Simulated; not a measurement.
# Bi2Se2Te, BLYP: a self-consistent calculation at fixed positions

Program: an electronic-structure code (development build), plane waves with its own PAW datasets. The cell is strained, with displaced atoms. It was generated, and needn't be a real material.

## Input

Lengths are in Å, energies in eV and positions fractional. Keys for the starting density, mixing and convergence are left out.

```yaml
crystal:
  lattice:
    - [4.224492, 0.008586, 0.021902]
    - [-2.10481, 3.666716, 0.021635]
    - [-2.058913, 1.306742, 9.895778]
  atoms:
    - { symbol: Bi, position: [0.383052, 0.660412, 0.183752] }
    - { symbol: Bi, position: [0.584283, 0.251358, 0.876033] }
    - { symbol: Se, position: [0.240901, 0.756962, 0.658621] }
    - { symbol: Se, position: [0.814906, 0.287219, 0.345686] }
    - { symbol: Te, position: [0.989457, 0.992549, 0.979459] }
kpoints:
  mp_grid: { grid: [5, 5, 2], shift: [0.0, 0.5, 0.5] }
magnetization:
  spin_polarized: false
scf:
  occupations: { method: fermi_dirac, width: 0.1308 }
  lower_state_search: "off"
hamiltonian:
  pseudopotentials: { kind: paw }
  xc: blyp
basis:
  ecutwfc: 420
```

## Result

- Free energy: -42804.2050 eV per cell, -8560.8410 eV per atom (its zero depends on the PAW datasets)
- Energy extrapolated to zero smearing: -42804.1641 eV per cell
- Valence electrons: 78
- k-points at the start of the run: 25
- Spin: not polarised

Electrons near each atom are the smooth valence density's integral over a sphere (radii in Å: Bi 1.40, Se 1.40, Te 1.40). The spheres may overlap, only waves up to 11 Å⁻¹ are summed, and the values aren't ionic charges.

| Atom | Electrons |
|---|---|
| Bi 1 | 12.77 |
| Bi 2 | 13.12 |
| Se 3 | 14.72 |
| Se 4 | 14.84 |
| Te 5 | 14.61 |

Long-wave Fourier components of the smooth valence density, as its integral over the cell times exp(-iG·r), in electrons:

| h k l | d, Å | Re | Im |
|---|---|---|---|
| 0 0 1 | 9.894 | 13.3 | -0.69 |
| 0 0 2 | 4.947 | -5.71 | 6.40 |
| 1 0 0 | 3.648 | 1.30 | -1.74 |
| 0 1 0 | 3.635 | 3.50 | -0.60 |
| 1 -1 -1 | 3.628 | 3.21 | -1.69 |
| 0 1 1 | 3.578 | 3.69 | 5.73 |
| 1 -1 0 | 3.549 | -19.1 | 2.12 |
| 1 0 -1 | 3.546 | -11.0 | 3.10 |
| 1 0 1 | 3.311 | 9.20 | 0.35 |
| 0 0 3 | 3.298 | 17.9 | 11.9 |
| 1 -1 -2 | 3.279 | 8.78 | -5.06 |
| 0 1 -1 | 3.267 | 15.5 | -10.6 |
| 0 1 2 | 3.147 | 46.9 | -2.25 |
| 1 -1 1 | 3.113 | 33.1 | -2.64 |

This state isn't known to be the ground state.
